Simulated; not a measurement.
# Dy2Cl4, r2SCAN +U: a self-consistent calculation at fixed positions

Program: an electronic-structure code (development build), plane waves with its own PAW datasets. The cell is a known structure type with other elements put in, at an estimated volume. It was generated, and needn't be a real material.

## Input

Lengths are in Å, energies in eV and positions fractional. Keys for the starting density, mixing and convergence are left out.

```yaml
crystal:
  lattice:
    - [3.34003788, 3.34003788, 0.0]
    - [-3.34003788, 3.34003788, 0.0]
    - [0.0, 0.0, 6.68007575]
  atoms:
    - { symbol: Dy, position: [0.0, 0.0, 0.0], spin: 4.0 }
    - { symbol: Dy, position: [0.5, 0.5, 0.5], spin: -4.0 }
    - { symbol: Cl, position: [0.5, 0.0, 0.25] }
    - { symbol: Cl, position: [0.0, 0.5, 0.75] }
    - { symbol: Cl, position: [0.5, 0.0, 0.75] }
    - { symbol: Cl, position: [0.0, 0.5, 0.25] }
kpoints:
  mp_grid: { grid: [4, 4, 3], shift: [0.5, 0.5, 0.0] }
magnetization:
  spin_polarized: true
scf:
  occupations: { method: fermi_dirac, width: 0.0519 }
hamiltonian:
  pseudopotentials: { kind: paw }
  xc: r2scan
  hubbard:
    projectors: all-electron-ortho-atomic
    sites: [{ species: Dy, l: f, u_eff: 5.77 }]
basis:
  ecutwfc: 500
```

## Result

- Free energy: -25585.1472 eV per cell, -4264.1912 eV per atom (its zero depends on the PAW datasets)
- Energy extrapolated to zero smearing: -25585.1472 eV per cell
- Valence electrons: 68
- k-points at the start of the run: 24 (the crystal's symmetry wasn't imposed)
- Spin: collinear
- Total spin moment of the cell: about 0.0 μB

Electrons near each atom are the smooth valence density's integral over a sphere (radii in Å: Dy 1.40, Cl 1.28). The spheres may overlap, only waves up to 11 Å⁻¹ are summed, and the values aren't ionic charges. The spin moments are the program's own, from other spheres that don't overlap.

| Atom | Electrons | Spin moment, μB |
|---|---|---|
| Dy 1 | 17.91 | 3.99 |
| Dy 2 | 17.91 | -3.99 |
| Cl 3 | 6.31 | 0.00 |
| Cl 4 | 6.31 | 0.00 |
| Cl 5 | 6.31 | 0.00 |
| Cl 6 | 6.31 | 0.00 |

Long-wave Fourier components of the smooth valence density, as the integral over the cell of the density times exp(-iG·r), in electrons:

| h k l | d, Å | Re | Im |
|---|---|---|---|
| 0 1 1 | 3.857 | 29.6 | 0.00 |
| 0 1 -1 | 3.857 | 29.6 | 0.00 |
| 1 0 1 | 3.857 | 29.6 | 0.00 |
| 1 0 -1 | 3.857 | 29.6 | 0.00 |
| 1 1 0 | 3.340 | 11.1 | 0.00 |
| 1 -1 0 | 3.340 | 11.1 | 0.00 |
| 0 0 2 | 3.340 | 11.1 | 0.00 |
| 0 2 0 | 2.362 | 30.3 | 0.00 |
| 2 0 0 | 2.362 | 30.3 | 0.00 |
| 1 1 2 | 2.362 | 30.3 | 0.00 |
| 1 1 -2 | 2.362 | 30.3 | 0.00 |
| 1 -1 2 | 2.362 | 30.3 | 0.00 |
| 1 -1 -2 | 2.362 | 30.3 | 0.00 |
| 1 2 1 | 2.014 | 17.9 | 0.00 |

This state isn't known to be the ground state. An open f shell has many self-consistent states, and a run often ends in a higher one.
